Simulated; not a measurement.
# H8Na2Ga2Si, PBE: a self-consistent calculation at fixed positions

Program: an electronic-structure code (development build), plane waves with its own PAW datasets. The cell is a crystal's, with a point defect. It was generated, and needn't be a real material.

## Input

Lengths are in Å, energies in eV and positions fractional. Keys for the starting density, mixing and convergence are left out.

```yaml
crystal:
  lattice:
    - [3.680831, 3.457782, -0.052906]
    - [3.651629, -3.426017, -0.008417]
    - [0.061512, 0.048542, -7.490587]
  atoms:
    - { symbol: H, position: [0.160514, 0.188254, 0.744429] }
    - { symbol: H, position: [0.846058, 0.821966, 0.24876] }
    - { symbol: H, position: [0.188549, 0.196644, 0.248424] }
    - { symbol: H, position: [0.807599, 0.819478, 0.737621] }
    - { symbol: H, position: [0.675853, 0.280358, 0.582059] }
    - { symbol: H, position: [0.274873, 0.708932, 0.074625] }
    - { symbol: H, position: [0.322304, 0.70162, 0.417296] }
    - { symbol: H, position: [0.700006, 0.293321, 0.932982] }
    - { symbol: Na, position: [0.34828, 0.63736, 0.7542] }
    - { symbol: Na, position: [0.628859, 0.359109, 0.249363] }
    - { symbol: Ga, position: [0.827618, 0.14418, 0.764755] }
    - { symbol: Ga, position: [0.19478, 0.795006, 0.268002] }
    - { symbol: Si, position: [0.122254, 0.218541, 0.029755] }
kpoints:
  mp_grid: { grid: [4, 4, 3], shift: [0.5, 0.5, 0.5] }
magnetization:
  spin_polarized: false
scf:
  occupations: { method: fermi_dirac }
  lower_state_search: "off"
hamiltonian:
  pseudopotentials: { kind: paw }
  xc: pbe
basis:
  ecutwfc: 420
```

## Result

- Free energy: -11297.6145 eV per cell, -869.0473 eV per atom (its zero depends on the PAW datasets)
- Energy extrapolated to zero smearing: -11297.5791 eV per cell
- Valence electrons: 56
- k-points at the start of the run: 24
- Spin: not polarised

Electrons near each atom are the smooth valence density's integral over a sphere (radii in Å: H 0.66, Na 1.40, Ga 1.40, Si 1.40). The spheres may overlap, only waves up to 11 Å⁻¹ are summed, and the values aren't ionic charges.

| Atom | Electrons |
|---|---|
| H 1 | 0.64 |
| H 2 | 0.62 |
| H 3 | 0.67 |
| H 4 | 0.65 |
| H 5 | 0.65 |
| H 6 | 0.67 |
| H 7 | 0.79 |
| H 8 | 0.67 |
| Na 9 | 8.14 |
| Na 10 | 8.20 |
| Ga 11 | 12.44 |
| Ga 12 | 12.50 |
| Si 13 | 3.14 |

Long-wave Fourier components of the smooth valence density, as its integral over the cell times exp(-iG·r), in electrons:

| h k l | d, Å | Re | Im |
|---|---|---|---|
| 0 0 1 | 7.489 | 3.23 | -0.63 |
| 1 0 0 | 5.039 | 1.44 | -3.09 |
| 0 1 0 | 4.997 | 1.02 | -0.86 |
| 1 0 1 | 4.222 | -7.98 | 2.01 |
| 0 1 1 | 4.160 | 8.55 | -0.29 |
| 0 1 -1 | 4.153 | -7.64 | -7.16 |
| 1 0 -1 | 4.141 | 11.2 | -1.46 |
| 0 0 2 | 3.745 | -33.6 | 3.48 |
| 1 1 0 | 3.666 | 34.1 | 2.61 |
| 1 -1 0 | 3.442 | -12.5 | 3.86 |
| 1 1 1 | 3.314 | -1.88 | -0.99 |
| 1 1 -1 | 3.271 | 0.69 | -0.88 |
| 1 -1 1 | 3.143 | -25.2 | 4.81 |
| 1 -1 -1 | 3.112 | 27.5 | -0.77 |

This state isn't known to be the ground state.
